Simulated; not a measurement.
# Ag4Rh4O8, a composed functional: a self-consistent calculation at fixed positions

Program: an electronic-structure code (development build), plane waves with its own PAW datasets. The cell is a known structure type with other elements put in, at an estimated volume. It was generated, and needn't be a real material.

## Input

Lengths are in Å, energies in eV and positions fractional. Keys for the starting density, mixing and convergence are left out.

```yaml
crystal:
  lattice:
    - [5.417334, 0.0, 0.0]
    - [0.0, 6.961898, 0.0]
    - [0.0, 0.0, 5.326748]
  atoms:
    - { symbol: Ag, position: [0.4498, 0.1246, 0.4947] }
    - { symbol: Ag, position: [0.5502, 0.8754, 0.9947] }
    - { symbol: Ag, position: [0.0502, 0.6246, 0.9947] }
    - { symbol: Ag, position: [0.9498, 0.3754, 0.4947] }
    - { symbol: Rh, position: [0.0615, 0.1242, 0.996] }
    - { symbol: Rh, position: [0.9385, 0.8758, 0.496] }
    - { symbol: Rh, position: [0.4385, 0.6242, 0.496] }
    - { symbol: Rh, position: [0.5615, 0.3758, 0.996] }
    - { symbol: O, position: [0.3782, 0.1733, 0.9261] }
    - { symbol: O, position: [0.6218, 0.8267, 0.4261] }
    - { symbol: O, position: [0.1218, 0.6733, 0.4261] }
    - { symbol: O, position: [0.8782, 0.3267, 0.9261] }
    - { symbol: O, position: [0.0423, 0.0833, 0.3317] }
    - { symbol: O, position: [0.9577, 0.9167, 0.8317] }
    - { symbol: O, position: [0.4577, 0.5833, 0.8317] }
    - { symbol: O, position: [0.5423, 0.4167, 0.3317] }
kpoints:
  mp_grid: { grid: [4, 3, 4], shift: [0.0, 0.5, 0.5] }
magnetization:
  spin_polarized: false
scf:
  occupations: { method: fermi_dirac }
  lower_state_search: "off"
hamiltonian:
  pseudopotentials: { kind: paw }
  xc: { exchange: r2scan, correlation: pbe }
basis:
  ecutwfc: 500
```

## Result

- Free energy: -60597.1323 eV per cell, -3787.3208 eV per atom (its zero depends on the PAW datasets)
- Energy extrapolated to zero smearing: -60596.9787 eV per cell
- Valence electrons: 192
- k-points at the start of the run: 12
- Spin: not polarised

Electrons near each atom are the smooth valence density's integral over a sphere (radii in Å: Ag 1.40, Rh 1.40, O 0.95). The spheres may overlap, only waves up to 11 Å⁻¹ are summed, and the values aren't ionic charges.

| Atom | Electrons |
|---|---|
| Ag 1 | 18.01 |
| Ag 2 | 18.01 |
| Ag 3 | 18.01 |
| Ag 4 | 18.01 |
| Rh 5 | 17.94 |
| Rh 6 | 17.94 |
| Rh 7 | 17.94 |
| Rh 8 | 17.94 |
| O 9 | 5.94 |
| O 10 | 5.94 |
| O 11 | 5.94 |
| O 12 | 5.94 |
| O 13 | 5.91 |
| O 14 | 5.91 |
| O 15 | 5.91 |
| O 16 | 5.91 |

Long-wave Fourier components of the smooth valence density, as its integral over the cell times exp(-iG·r), in electrons:

| h k l | d, Å | Re | Im |
|---|---|---|---|
| 1 1 0 | 4.275 | 3.75 | 0.00 |
| 1 -1 0 | 4.275 | 3.75 | 0.00 |
| 0 1 1 | 4.231 | -1.33 | -5.09 |
| 0 1 -1 | 4.231 | 1.33 | -5.09 |
| 0 2 0 | 3.481 | -0.59 | 0.00 |
| 1 1 1 | 3.334 | -1.13 | -3.62 |
| 1 1 -1 | 3.334 | 1.13 | -3.62 |
| 1 -1 1 | 3.334 | -1.13 | -3.62 |
| 1 -1 -1 | 3.334 | 1.13 | -3.62 |
| 1 2 0 | 2.929 | -45.1 | 0.00 |
| 1 -2 0 | 2.929 | 45.1 | 0.00 |
| 2 0 0 | 2.709 | 80.6 | 0.00 |
| 0 0 2 | 2.663 | 85.4 | 32.1 |
| 1 2 1 | 2.566 | -13.5 | -61.7 |

This state isn't known to be the ground state.
